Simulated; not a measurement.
# Ta2Ga6, r2SCAN: a self-consistent calculation at fixed positions

Program: an electronic-structure code (development build), plane waves with its own PAW datasets. The cell is disordered. It was generated, and needn't be a real material.

## Input

Lengths are in Å, energies in eV and positions fractional. Keys for the starting density, mixing and convergence are left out.

```yaml
crystal:
  lattice:
    - [4.943261, -0.32809, -0.426582]
    - [-0.378895, 5.317902, -1.201628]
    - [-0.307347, 0.887704, 4.689835]
  atoms:
    - { symbol: Ta, position: [0.966668, 0.511965, 0.16939] }
    - { symbol: Ta, position: [0.623231, 0.705544, 0.542045] }
    - { symbol: Ga, position: [0.201099, 0.000876, 0.258194] }
    - { symbol: Ga, position: [0.726113, 0.04896, 0.176462] }
    - { symbol: Ga, position: [0.388068, 0.066193, 0.747681] }
    - { symbol: Ga, position: [0.92796, 0.158228, 0.713437] }
    - { symbol: Ga, position: [0.439349, 0.368021, 0.119276] }
    - { symbol: Ga, position: [0.145871, 0.662172, 0.708542] }
kpoints:
  mp_grid: { grid: [4, 4, 4], shift: [0.5, 0.0, 0.0] }
magnetization:
  spin_polarized: false
scf:
  occupations: { method: fermi_dirac }
  lower_state_search: "off"
hamiltonian:
  pseudopotentials: { kind: paw }
  xc: r2scan
basis:
  ecutwfc: 500
```

## Result

- Free energy: -42626.9646 eV per cell, -5328.3706 eV per atom (its zero depends on the PAW datasets)
- Energy extrapolated to zero smearing: -42626.9053 eV per cell
- Valence electrons: 104
- k-points at the start of the run: 32
- Spin: not polarised

Electrons near each atom are the smooth valence density's integral over a sphere (radii in Å: Ta 1.40, Ga 1.40). The spheres may overlap, only waves up to 11 Å⁻¹ are summed, and the values aren't ionic charges.

| Atom | Electrons |
|---|---|
| Ta 1 | 11.29 |
| Ta 2 | 11.22 |
| Ga 3 | 12.43 |
| Ga 4 | 12.59 |
| Ga 5 | 12.64 |
| Ga 6 | 12.28 |
| Ga 7 | 12.66 |
| Ga 8 | 12.52 |

Long-wave Fourier components of the smooth valence density, as its integral over the cell times exp(-iG·r), in electrons:

| h k l | d, Å | Re | Im |
|---|---|---|---|
| 0 1 0 | 5.423 | 12.0 | -5.60 |
| 1 0 0 | 4.872 | 2.28 | -5.96 |
| 0 0 1 | 4.715 | 2.27 | -1.95 |
| 1 -1 0 | 3.864 | -6.36 | -3.26 |
| 1 0 -1 | 3.708 | -8.59 | -4.65 |
| 0 1 -1 | 3.649 | 2.28 | -16.2 |
| 0 1 1 | 3.474 | -8.13 | -12.0 |
| 1 1 0 | 3.424 | -0.80 | 3.17 |
| 1 0 1 | 3.139 | 3.93 | 2.86 |
| 1 -1 -1 | 3.139 | 3.79 | 4.80 |
| 1 1 -1 | 2.988 | -4.52 | 14.0 |
| 1 -1 1 | 2.858 | -8.01 | -13.7 |
| 0 2 0 | 2.711 | 14.1 | -22.2 |
| 1 1 1 | 2.595 | 4.65 | 13.1 |

This state isn't known to be the ground state.
